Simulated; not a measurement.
# Mn2S4Cs4, RPBE: a self-consistent calculation at fixed positions

Program: an electronic-structure code (development build), plane waves with its own PAW datasets. The cell is a known structure type with other elements put in, at an estimated volume. It was generated, and needn't be a real material.

## Input

Lengths are in Å, energies in eV and positions fractional. Keys for the starting density, mixing and convergence are left out.

```yaml
crystal:
  lattice:
    - [0.0, 0.0, 6.533539]
    - [7.418167, 0.0, 0.0]
    - [3.709084, 7.00029, -3.26677]
  atoms:
    - { symbol: Mn, position: [0.25, 0.0, 0.0] }
    - { symbol: Mn, position: [0.75, 0.0, 0.0] }
    - { symbol: S, position: [0.90209, 0.27841, 0.80418] }
    - { symbol: S, position: [0.09791, 0.72159, 0.19582] }
    - { symbol: S, position: [0.59791, 0.08259, 0.19582] }
    - { symbol: S, position: [0.40209, 0.91741, 0.80418] }
    - { symbol: Cs, position: [0.14886, 0.19093, 0.29772] }
    - { symbol: Cs, position: [0.85114, 0.80907, 0.70228] }
    - { symbol: Cs, position: [0.35114, 0.48865, 0.70228] }
    - { symbol: Cs, position: [0.64886, 0.51135, 0.29772] }
kpoints:
  mp_grid: { grid: [3, 3, 3], shift: [0.0, 0.0, 0.0] }
magnetization:
  spin_polarized: false
scf:
  occupations: { method: fermi_dirac }
  lower_state_search: "off"
hamiltonian:
  pseudopotentials: { kind: paw }
  xc: rpbe
basis:
  ecutwfc: 420
```

## Result

- Free energy: -34155.6465 eV per cell, -3415.5647 eV per atom (its zero depends on the PAW datasets)
- Energy extrapolated to zero smearing: -34155.3924 eV per cell
- Valence electrons: 90
- k-points at the start of the run: 8
- Spin: not polarised

Electrons near each atom are the smooth valence density's integral over a sphere (radii in Å: Mn 1.40, S 1.32, Cs 1.40). The spheres may overlap, only waves up to 11 Å⁻¹ are summed, and the values aren't ionic charges.

| Atom | Electrons |
|---|---|
| Mn 1 | 14.12 |
| Mn 2 | 14.12 |
| S 3 | 5.25 |
| S 4 | 5.25 |
| S 5 | 5.25 |
| S 6 | 5.25 |
| Cs 7 | 6.71 |
| Cs 8 | 6.71 |
| Cs 9 | 6.71 |
| Cs 10 | 6.71 |

Long-wave Fourier components of the smooth valence density, as its integral over the cell times exp(-iG·r), in electrons:

| h k l | d, Å | Re | Im |
|---|---|---|---|
| 0 0 1 | 7.000 | 26.5 | 0.00 |
| 0 1 0 | 6.555 | 25.9 | 0.00 |
| 0 1 1 | 6.555 | 25.9 | 0.00 |
| 1 1 -1 | 4.016 | 1.68 | 0.00 |
| 1 -1 -2 | 4.016 | -1.68 | 0.00 |
| 1 1 1 | 4.016 | -1.68 | 0.00 |
| 1 -1 0 | 4.016 | 1.68 | 0.00 |
| 0 1 2 | 3.950 | 31.1 | 0.00 |
| 0 1 -1 | 3.950 | 31.1 | 0.00 |
| 0 2 1 | 3.709 | 6.39 | 0.00 |
| 0 0 2 | 3.500 | -1.11 | 0.00 |
| 0 2 0 | 3.277 | 20.7 | 0.00 |
| 0 2 2 | 3.277 | 20.7 | 0.00 |
| 2 0 -1 | 3.267 | 4.57 | 0.00 |

This state isn't known to be the ground state.
